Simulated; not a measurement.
# O10Pb4Cr2, PBE: a self-consistent calculation at fixed positions

Program: an electronic-structure code (development build), plane waves with its own PAW datasets. The cell is strained, with displaced atoms. It was generated, and needn't be a real material.

## Input

Lengths are in Å, energies in eV and positions fractional. Keys for the starting density, mixing and convergence are left out.

```yaml
crystal:
  lattice:
    - [-0.04451, 5.64339, -0.0022]
    - [7.113449, -2.876923, -0.020741]
    - [3.096739, -0.02146, -6.484159]
  atoms:
    - { symbol: O, position: [0.092178, 0.704167, 0.776347] }
    - { symbol: O, position: [0.371875, 0.297502, 0.229288] }
    - { symbol: O, position: [0.90955, 0.294194, 0.239791] }
    - { symbol: O, position: [0.626956, 0.708196, 0.765206] }
    - { symbol: Pb, position: [0.124929, 0.276019, 0.893442] }
    - { symbol: Pb, position: [0.879967, 0.725984, 0.117136] }
    - { symbol: Pb, position: [0.516246, 0.025347, 0.743236] }
    - { symbol: Pb, position: [0.493534, 0.968265, 0.251335] }
    - { symbol: Cr, position: [0.82902, 0.651219, 0.64999] }
    - { symbol: Cr, position: [0.166415, 0.349818, 0.334397] }
    - { symbol: O, position: [0.244179, 0.015013, 0.991301] }
    - { symbol: O, position: [0.74886, 0.991227, 0.003087] }
    - { symbol: O, position: [0.095461, 0.182185, 0.598909] }
    - { symbol: O, position: [0.898898, 0.81656, 0.405778] }
    - { symbol: O, position: [0.694178, 0.39077, 0.698918] }
    - { symbol: O, position: [0.322743, 0.586456, 0.295981] }
kpoints:
  mp_grid: { grid: [4, 3, 3], shift: [0.0, 0.5, 0.0] }
magnetization:
  spin_polarized: false
scf:
  occupations: { method: fermi_dirac }
  lower_state_search: "off"
hamiltonian:
  pseudopotentials: { kind: paw }
  xc: pbe
basis:
  ecutwfc: 420
```

## Result

- Free energy: -60054.7905 eV per cell, -3753.4244 eV per atom (its zero depends on the PAW datasets)
- Energy extrapolated to zero smearing: -60054.7903 eV per cell
- Valence electrons: 144
- k-points at the start of the run: 19
- Spin: not polarised

Electrons near each atom are the smooth valence density's integral over a sphere (radii in Å: O 0.95, Pb 1.40, Cr 1.40). The spheres may overlap, only waves up to 11 Å⁻¹ are summed, and the values aren't ionic charges.

| Atom | Electrons |
|---|---|
| O 1 | 5.59 |
| O 2 | 5.67 |
| O 3 | 5.76 |
| O 4 | 5.61 |
| Pb 5 | 11.93 |
| Pb 6 | 11.92 |
| Pb 7 | 11.88 |
| Pb 8 | 11.90 |
| Cr 9 | 16.11 |
| Cr 10 | 17.08 |
| O 11 | 5.69 |
| O 12 | 5.71 |
| O 13 | 5.60 |
| O 14 | 5.70 |
| O 15 | 5.62 |
| O 16 | 5.76 |

Long-wave Fourier components of the smooth valence density, as its integral over the cell times exp(-iG·r), in electrons:

| h k l | d, Å | Re | Im |
|---|---|---|---|
| 0 0 1 | 6.475 | 4.97 | -0.95 |
| 0 1 0 | 6.389 | 5.36 | -0.37 |
| 0 1 1 | 6.043 | 6.66 | 0.56 |
| 1 -1 0 | 5.190 | 10.5 | 1.90 |
| 1 0 0 | 5.135 | 11.8 | 0.84 |
| 1 -1 -1 | 4.448 | -19.0 | 2.16 |
| 1 0 1 | 4.417 | -15.7 | -2.55 |
| 0 1 -1 | 3.798 | 20.0 | -1.98 |
| 1 -1 1 | 3.742 | 14.8 | -0.81 |
| 1 0 -1 | 3.719 | 14.7 | -1.72 |
| 1 -2 -1 | 3.586 | 13.4 | -0.85 |
| 0 1 2 | 3.581 | 26.4 | 0.30 |
| 0 2 1 | 3.538 | 27.3 | -0.20 |
| 1 1 1 | 3.534 | 13.1 | 1.61 |

This state isn't known to be the ground state.
